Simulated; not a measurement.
# Nd4Rh8, r2SCAN: a self-consistent calculation at fixed positions

Program: an electronic-structure code (development build), plane waves with its own PAW datasets. The cell is strained, with displaced atoms. It was generated, and needn't be a real material.

## Input

Lengths are in Å, energies in eV and positions fractional. Keys for the starting density, mixing and convergence are left out.

```yaml
crystal:
  lattice:
    - [-3.903623, -0.044078, 3.943548]
    - [3.836584, 0.09754, 3.876509]
    - [0.141618, 7.681713, 0.053462]
  atoms:
    - { symbol: Nd, position: [0.998669, 0.991192, 0.999362] }
    - { symbol: Nd, position: [0.506665, 0.488488, 0.50075] }
    - { symbol: Nd, position: [0.003953, 0.502831, 0.251362] }
    - { symbol: Nd, position: [0.499123, 0.999149, 0.74958] }
    - { symbol: Rh, position: [0.000556, 0.242279, 0.629796] }
    - { symbol: Rh, position: [0.503028, 0.754535, 0.121547] }
    - { symbol: Rh, position: [0.252513, 0.496116, 0.872804] }
    - { symbol: Rh, position: [0.754924, 5.2e-05, 0.373073] }
    - { symbol: Rh, position: [0.247734, 0.010221, 0.377124] }
    - { symbol: Rh, position: [0.752954, 0.506195, 0.872925] }
    - { symbol: Rh, position: [0.992704, 0.768748, 0.633055] }
    - { symbol: Rh, position: [0.49709, 0.242954, 0.125069] }
kpoints:
  mp_grid: { grid: [3, 4, 3], shift: [0.0, 0.5, 0.5] }
magnetization:
  spin_polarized: false
scf:
  occupations: { method: gaussian, width: 0.0304 }
  lower_state_search: standard
hamiltonian:
  pseudopotentials: { kind: paw }
  xc: r2scan
basis:
  ecutwfc: 500
```

## Result

- Free energy: -80699.3397 eV per cell, -6724.9450 eV per atom (its zero depends on the PAW datasets)
- Energy extrapolated to zero smearing: -80699.3292 eV per cell
- Valence electrons: 192
- k-points at the start of the run: 18
- Spin: not polarised

Electrons near each atom are the smooth valence density's integral over a sphere (radii in Å: Nd 1.40, Rh 1.40). The spheres may overlap, only waves up to 11 Å⁻¹ are summed, and the values aren't ionic charges.

| Atom | Electrons |
|---|---|
| Nd 1 | 11.57 |
| Nd 2 | 11.55 |
| Nd 3 | 11.55 |
| Nd 4 | 11.57 |
| Rh 5 | 16.29 |
| Rh 6 | 16.25 |
| Rh 7 | 16.25 |
| Rh 8 | 16.28 |
| Rh 9 | 16.26 |
| Rh 10 | 16.26 |
| Rh 11 | 16.30 |
| Rh 12 | 16.27 |

Long-wave Fourier components of the smooth valence density, as the integral over the cell of the density times exp(-iG·r), in electrons:

| h k l | d, Å | Re | Im |
|---|---|---|---|
| 0 0 1 | 7.677 | 0.71 | 1.55 |
| 1 0 0 | 5.548 | 0.69 | 0.85 |
| 0 1 0 | 5.451 | 3.52 | -0.75 |
| 1 0 -1 | 4.532 | -19.2 | -20.3 |
| 0 1 1 | 4.522 | -21.2 | -16.4 |
| 1 0 1 | 4.462 | -19.9 | 19.3 |
| 0 1 -1 | 4.371 | -19.2 | 21.3 |
| 1 1 0 | 3.909 | -1.02 | 1.10 |
| 1 -1 0 | 3.868 | 4.41 | -1.16 |
| 0 0 2 | 3.839 | -2.17 | 0.21 |
| 1 -1 -1 | 3.506 | -2.51 | -1.26 |
| 1 1 1 | 3.504 | -1.57 | 2.08 |
| 1 1 -1 | 3.464 | -2.82 | -1.12 |
| 1 -1 1 | 3.404 | -2.13 | 2.44 |

This state isn't known to be the ground state. Spin polarisation was switched off, and a magnetic state may lie much lower.
